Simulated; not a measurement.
# NBiCa3, a composed functional: a self-consistent calculation at fixed positions

Program: an electronic-structure code (development build), plane waves with its own PAW datasets. The cell is strained, with displaced atoms. It was generated, and needn't be a real material.

## Input

Lengths are in Å, energies in eV and positions fractional. Keys for the starting density, mixing and convergence are left out.

```yaml
crystal:
  lattice:
    - [4.856132, 0.071104, 0.110025]
    - [0.071104, 4.910331, -0.053307]
    - [0.110025, -0.053307, 5.076756]
  atoms:
    - { symbol: "N", position: [0.544133, 0.528054, 0.473002] }
    - { symbol: Bi, position: [0.946843, 0.991265, 0.040565] }
    - { symbol: Ca, position: [0.051372, 0.515155, 0.500376] }
    - { symbol: Ca, position: [0.425605, 0.01826, 0.490768] }
    - { symbol: Ca, position: [0.501308, 0.494326, 0.964103] }
kpoints:
  mp_grid: { grid: [4, 4, 4], shift: [0.5, 0.0, 0.5] }
magnetization:
  spin_polarized: false
scf:
  occupations: { method: fermi_dirac }
  lower_state_search: "off"
hamiltonian:
  pseudopotentials: { kind: paw }
  xc: { exchange: { b88: 0.35, rpw86: 0.65 }, correlation: pbe }
basis:
  ecutwfc: 420
```

## Result

- Free energy: -18351.6108 eV per cell, -3670.3222 eV per atom (its zero depends on the PAW datasets)
- Energy extrapolated to zero smearing: -18351.6104 eV per cell
- Valence electrons: 50
- k-points at the start of the run: 32
- Spin: not polarised

Electrons near each atom are the smooth valence density's integral over a sphere (radii in Å: N 1.02, Bi 1.40, Ca 1.40). The spheres may overlap, only waves up to 11 Å⁻¹ are summed, and the values aren't ionic charges.

| Atom | Electrons |
|---|---|
| N 1 | 4.70 |
| Bi 2 | 12.99 |
| Ca 3 | 8.57 |
| Ca 4 | 8.53 |
| Ca 5 | 8.49 |

Long-wave Fourier components of the smooth valence density, as its integral over the cell times exp(-iG·r), in electrons:

| h k l | d, Å | Re | Im |
|---|---|---|---|
| 0 0 1 | 5.072 | -1.10 | -2.48 |
| 0 1 0 | 4.908 | -0.61 | 1.04 |
| 1 0 0 | 4.851 | -0.69 | -0.73 |
| 1 0 1 | 3.587 | 6.72 | 4.19 |
| 0 1 -1 | 3.567 | 6.64 | 3.19 |
| 1 1 0 | 3.503 | 6.85 | 2.28 |
| 0 1 1 | 3.488 | 6.98 | -3.75 |
| 1 0 -1 | 3.430 | 4.90 | 9.19 |
| 1 -1 0 | 3.400 | 7.56 | -0.20 |
| 1 1 1 | 2.905 | 19.5 | 3.31 |
| 1 -1 1 | 2.887 | 19.1 | 2.95 |
| 1 1 -1 | 2.860 | 18.6 | 4.76 |
| 1 -1 -1 | 2.765 | 17.7 | 4.54 |
| 0 0 2 | 2.536 | 22.3 | 0.50 |

This state isn't known to be the ground state.
